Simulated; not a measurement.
# Ti2O4, a composed functional: a self-consistent calculation at fixed positions

Program: an electronic-structure code (development build), plane waves with its own PAW datasets. The cell is strained, with displaced atoms. It was generated, and needn't be a real material.

## Input

Lengths are in Å, energies in eV and positions fractional. Keys for the starting density, mixing and convergence are left out.

```yaml
crystal:
  lattice:
    - [-1.93871979, 1.94522883, 4.88860844]
    - [1.94462696, -1.93931747, 4.88860677]
    - [1.94119801, 1.94179569, -4.88625881]
  atoms:
    - { symbol: Ti, position: [0.98204505, 0.02049666, 0.01924441], spin: 1.0 }
    - { symbol: Ti, position: [0.73990252, 0.22562587, 0.43380665], spin: 1.0 }
    - { symbol: O, position: [0.16285596, 0.1738642, 0.00273749] }
    - { symbol: O, position: [0.89528894, 0.43149891, 0.47768232] }
    - { symbol: O, position: [0.54540737, 0.04507283, 0.45995246] }
    - { symbol: O, position: [0.81673648, 0.80399893, 0.99433946] }
kpoints:
  mp_grid: { grid: [3, 3, 4], shift: [0, 0, 0] }
magnetization:
  spin_polarized: true
scf:
  occupations: { method: fermi_dirac }
hamiltonian:
  pseudopotentials: { kind: paw }
  xc:
    exchange: pbe
    correlation: pbe
    exx: { coeff: 0.376, omega: 0.196 }
basis:
  ecutwfc: 420
```

## Result

The hybrid ran on the mesh above. Its free energy and density were then corrected to a 5×5×7 mesh, by adding the change that a PBE run showed between the two meshes.

- Free energy: -7271.0967 eV per cell, -1211.8495 eV per atom (its zero depends on the PAW datasets)
- Valence electrons: 48
- k-points at the start of the run: 19
- Spin: collinear, with every site's spin moment under 0.01 μB

Electrons near each atom are the smooth valence density's integral over a sphere (radii in Å: Ti 1.40, O 0.95). The spheres may overlap, only waves up to 11 Å⁻¹ are summed, and the values aren't ionic charges.

| Atom | Electrons |
|---|---|
| Ti 1 | 12.43 |
| Ti 2 | 12.66 |
| O 3 | 5.85 |
| O 4 | 6.08 |
| O 5 | 5.78 |
| O 6 | 5.94 |

Long-wave Fourier components of the smooth valence density, as its integral over the cell times exp(-iG·r), in electrons:

| h k l | d, Å | Re | Im |
|---|---|---|---|
| 1 1 -1 | 4.889 | 0.48 | 2.31 |
| 1 0 0 | 3.614 | 11.2 | 13.7 |
| 0 1 0 | 3.613 | 13.5 | -12.1 |
| 0 1 -1 | 3.611 | 14.7 | 12.0 |
| 1 0 -1 | 3.610 | 9.93 | -10.4 |
| 0 0 1 | 2.750 | 0.69 | -5.15 |
| 1 -1 0 | 2.746 | -0.09 | 1.22 |
| 2 1 -1 | 2.499 | -4.68 | 1.42 |
| 1 2 -1 | 2.499 | -0.18 | -3.00 |
| 1 2 -2 | 2.496 | -3.99 | 1.46 |
| 2 1 -2 | 2.496 | 1.55 | -2.11 |
| 2 2 -2 | 2.444 | 7.57 | -1.75 |
| 1 1 0 | 2.398 | 1.93 | -0.80 |
| 1 1 -2 | 2.395 | 1.54 | -2.02 |

This state isn't known to be the ground state.
